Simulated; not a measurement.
# Ag2Ti2, RPBE with spin-orbit coupling: a self-consistent calculation at fixed positions

Program: an electronic-structure code (development build), plane waves with its own PAW datasets. The cell is strained, with displaced atoms. It was generated, and needn't be a real material.

## Input

Lengths are in Å, energies in eV and positions fractional. Keys for the starting density, mixing and convergence are left out.

```yaml
crystal:
  lattice:
    - [5.654265, -0.201056, 0.036533]
    - [-0.100528, 2.914176, 0.092163]
    - [0.025663, 0.129479, 4.106135]
  atoms:
    - { symbol: Ag, position: [0.994413, 0.018212, 0.012661] }
    - { symbol: Ag, position: [0.511827, 0.015756, 0.990305] }
    - { symbol: Ti, position: [0.243874, 0.50447, 0.500319], spin: 1, spin_axis: [0.00625, 0.03152, 0.99948] }
    - { symbol: Ti, position: [0.744203, 0.484222, 0.502067], spin: 1, spin_axis: [0.00625, 0.03152, 0.99948] }
kpoints:
  mp_grid: { grid: [3, 6, 5], shift: [0.5, 0.5, 0.5] }
magnetization:
  noncollinear: true
  spin_orbit: true
scf:
  occupations: { method: fermi_dirac }
hamiltonian:
  pseudopotentials: { kind: paw_fr }
  xc: rpbe
basis:
  ecutwfc: 420
```

## Result

- Free energy: -20209.3763 eV per cell, -5052.3441 eV per atom (its zero depends on the PAW datasets)
- Energy extrapolated to zero smearing: -20209.2924 eV per cell
- Valence electrons: 62
- k-points at the start of the run: 90
- Spin: spinor wavefunctions
- Total spin moment of the cell: about (-0.7, 0.1, -1.6) μB

Electrons near each atom are the smooth valence density's integral over a sphere (radii in Å: Ag 1.40, Ti 1.40). The spheres may overlap, only waves up to 11 Å⁻¹ are summed, and the values aren't ionic charges. The spin moments are the program's own, under a smooth weight round each atom that overlaps its neighbours', so an atom can show some of a neighbour's spin and they needn't add up to the total.

| Atom | Electrons | Spin moment (x, y, z), μB |
|---|---|---|
| Ag 1 | 18.29 | -0.03, 0.00, -0.06 |
| Ag 2 | 18.29 | -0.03, 0.00, -0.06 |
| Ti 3 | 10.81 | -0.23, 0.03, -0.54 |
| Ti 4 | 10.87 | -0.22, 0.03, -0.52 |

Long-wave Fourier components of the smooth valence density, as its integral over the cell times exp(-iG·r), in electrons:

| h k l | d, Å | Re | Im |
|---|---|---|---|
| 1 0 0 | 5.644 | 0.06 | 1.84 |
| 0 0 1 | 4.100 | 12.1 | -0.15 |
| 1 0 1 | 3.342 | -0.11 | -0.44 |
| 1 0 -1 | 3.292 | 0.10 | 3.36 |
| 0 1 0 | 2.904 | 10.4 | -3.14 |
| 2 0 0 | 2.822 | 10.3 | -1.97 |
| 1 -1 0 | 2.660 | -0.97 | 1.41 |
| 1 1 0 | 2.511 | 0.90 | 1.06 |
| 0 1 1 | 2.445 | 32.9 | -2.09 |
| 2 0 1 | 2.342 | 31.6 | -0.20 |
| 2 0 -1 | 2.307 | 30.8 | 0.35 |
| 0 1 -1 | 2.302 | 30.9 | -1.43 |
| 1 -1 -1 | 2.285 | 0.42 | 2.59 |
| 1 1 1 | 2.204 | -0.68 | -0.46 |

This state isn't known to be the ground state.
